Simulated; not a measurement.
# Se4SnMnCu2, PBE +U: a self-consistent calculation at fixed positions

Program: an electronic-structure code (development build), plane waves with its own PAW datasets. The cell is a known structure type with other elements put in, at an estimated volume. It was generated, and needn't be a real material.

## Input

Lengths are in Å, energies in eV and positions fractional. Keys for the starting density, mixing and convergence are left out.

```yaml
crystal:
  lattice:
    - [0.0, 5.67314398, 0.0]
    - [5.67314398, 0.0, 0.0]
    - [2.83657149, 2.83657149, -5.54501966]
  atoms:
    - { symbol: Se, position: [0.39975, 0.39975, 0.7247] }
    - { symbol: Se, position: [0.60025, 0.12445, 0.2753] }
    - { symbol: Se, position: [0.87555, 0.87555, 0.7247] }
    - { symbol: Se, position: [0.12445, 0.60025, 0.2753] }
    - { symbol: Sn, position: [0.5, 0.5, 0.0] }
    - { symbol: Mn, position: [0.0, 0.0, 0.0] }
    - { symbol: Cu, position: [0.75, 0.25, 0.5] }
    - { symbol: Cu, position: [0.25, 0.75, 0.5] }
kpoints:
  mp_grid: { grid: [4, 4, 3], shift: [0.5, 0.5, 0.0] }
magnetization:
  spin_polarized: true
  magnetic_field: -268.16
scf:
  occupations: { method: methfessel_paxton, width: 0.0187 }
hamiltonian:
  pseudopotentials: { kind: paw }
  xc: pbe
  hubbard:
    projectors: all-electron-ortho-atomic
    sites:
      - { species: Cu, l: d, u: 6.97, j: 0.56 }
      - { species: Mn, l: d, u: 3.87, j: 0.68 }
basis:
  ecutwfc: 420
```

## Result

- Free energy: -45050.0570 eV per cell, -5631.2571 eV per atom (its zero depends on the PAW datasets)
- Energy extrapolated to zero smearing: -45050.0570 eV per cell
- Valence electrons: 131
- k-points at the start of the run: 16
- Spin: collinear
- Total spin moment of the cell: about -5.0 μB

Electrons near each atom are the smooth valence density's integral over a sphere (radii in Å: Se 1.40, Sn 1.40, Mn 1.40, Cu 1.40). The spheres may overlap, only waves up to 11 Å⁻¹ are summed, and the values aren't ionic charges. The spin moments are the program's own, from other spheres that don't overlap.

| Atom | Electrons | Spin moment, μB |
|---|---|---|
| Se 1 | 15.24 | -0.01 |
| Se 2 | 15.24 | -0.01 |
| Se 3 | 15.24 | -0.01 |
| Se 4 | 15.24 | -0.01 |
| Sn 5 | 12.49 | -0.01 |
| Mn 6 | 13.86 | -4.41 |
| Cu 7 | 18.76 | -0.01 |
| Cu 8 | 18.76 | -0.01 |

Long-wave Fourier components of the smooth valence density, as its integral over the cell times exp(-iG·r), in electrons:

| h k l | d, Å | Re | Im |
|---|---|---|---|
| 0 0 1 | 5.545 | -19.2 | 0.00 |
| 0 1 0 | 5.051 | -1.03 | 0.00 |
| 1 0 0 | 5.051 | -1.03 | 0.00 |
| 0 1 1 | 5.051 | -1.03 | 0.00 |
| 1 0 1 | 5.051 | -1.03 | 0.00 |
| 1 1 1 | 4.011 | -10.6 | 0.00 |
| 1 -1 0 | 4.011 | -10.6 | 0.00 |
| 1 1 0 | 3.250 | 49.6 | 45.0 |
| 1 1 2 | 3.250 | 49.6 | -45.0 |
| 1 -1 1 | 3.250 | 49.6 | 45.0 |
| 1 -1 -1 | 3.250 | 49.6 | -45.0 |
| 0 1 2 | 3.097 | 5.11 | 0.00 |
| 0 1 -1 | 3.097 | 5.11 | 0.00 |
| 1 0 2 | 3.097 | 5.11 | 0.00 |

This state isn't known to be the ground state.
